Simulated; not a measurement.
# Lu2V2O8, PBE with spin-orbit coupling: a self-consistent calculation at fixed positions

Program: an electronic-structure code (development build), plane waves with its own PAW datasets. The cell matches entry 9013523 of the Crystallography Open Database, at 1.042 times its volume per atom.

## Input

Lengths are in Å, energies in eV and positions fractional. Keys for the starting density, mixing and convergence are left out.

```yaml
crystal:
  lattice:
    - [-3.565448, 3.565448, 3.175296]
    - [3.565448, -3.565448, 3.175296]
    - [3.565448, 3.565448, -3.175296]
  atoms:
    - { symbol: Lu, position: [0.875, 0.125, 0.75] }
    - { symbol: Lu, position: [0.125, 0.875, 0.25] }
    - { symbol: V, position: [0.625, 0.375, 0.25] }
    - { symbol: V, position: [0.375, 0.625, 0.75] }
    - { symbol: O, position: [0.6449, 0.2076, 0.4373] }
    - { symbol: O, position: [0.2076, 0.2703, 0.5627] }
    - { symbol: O, position: [0.2703, 0.2076, 0.0627] }
    - { symbol: O, position: [0.2076, 0.6449, 0.9373] }
    - { symbol: O, position: [0.3551, 0.7924, 0.5627] }
    - { symbol: O, position: [0.7924, 0.3551, 0.0627] }
    - { symbol: O, position: [0.7297, 0.7924, 0.9373] }
    - { symbol: O, position: [0.7924, 0.7297, 0.4373] }
kpoints:
  mp_grid: { grid: [4, 4, 4], shift: [0.5, 0.5, 0.5] }
magnetization:
  noncollinear: true
  spin_orbit: true
scf:
  occupations: { method: fermi_dirac }
hamiltonian:
  pseudopotentials: { kind: paw_fr }
  xc: pbe
basis:
  ecutwfc: 420
```

## Result

- Free energy: -39879.5405 eV per cell, -3323.2950 eV per atom (its zero depends on the PAW datasets)
- Energy extrapolated to zero smearing: -39879.5405 eV per cell
- Valence electrons: 124
- k-points at the start of the run: 11
- Spin: spinor wavefunctions, with every site's spin moment under 0.01 μB

Electrons near each atom are the smooth valence density's integral over a sphere (radii in Å: Lu 1.40, V 1.40, O 0.95). The spheres may overlap, only waves up to 11 Å⁻¹ are summed, and the values aren't ionic charges.

| Atom | Electrons |
|---|---|
| Lu 1 | 22.81 |
| Lu 2 | 22.81 |
| V 3 | 14.90 |
| V 4 | 14.90 |
| O 5 | 5.74 |
| O 6 | 5.74 |
| O 7 | 5.74 |
| O 8 | 5.74 |
| O 9 | 5.74 |
| O 10 | 5.74 |
| O 11 | 5.74 |
| O 12 | 5.74 |

Long-wave Fourier components of the smooth valence density, as its integral over the cell times exp(-iG·r), in electrons:

| h k l | d, Å | Re | Im |
|---|---|---|---|
| 0 1 -1 | 4.742 | -12.4 | 0.00 |
| 1 0 0 | 4.742 | 12.4 | 0.00 |
| 0 1 0 | 4.742 | 12.4 | 0.00 |
| 1 0 -1 | 4.742 | 12.4 | 0.00 |
| 1 -1 1 | 3.565 | -61.3 | 0.00 |
| 1 -1 -1 | 3.565 | 61.3 | 0.00 |
| 1 0 1 | 2.850 | -2.77 | 0.00 |
| 0 1 1 | 2.850 | 2.77 | 0.00 |
| 0 1 -2 | 2.850 | -2.77 | 0.00 |
| 1 0 -2 | 2.850 | -2.77 | 0.00 |
| 1 -2 0 | 2.850 | -2.77 | 0.00 |
| 1 -2 1 | 2.850 | -2.77 | 0.00 |
| 2 -1 0 | 2.850 | -2.77 | 0.00 |
| 2 -1 -1 | 2.850 | 2.77 | 0.00 |

This state isn't known to be the ground state.
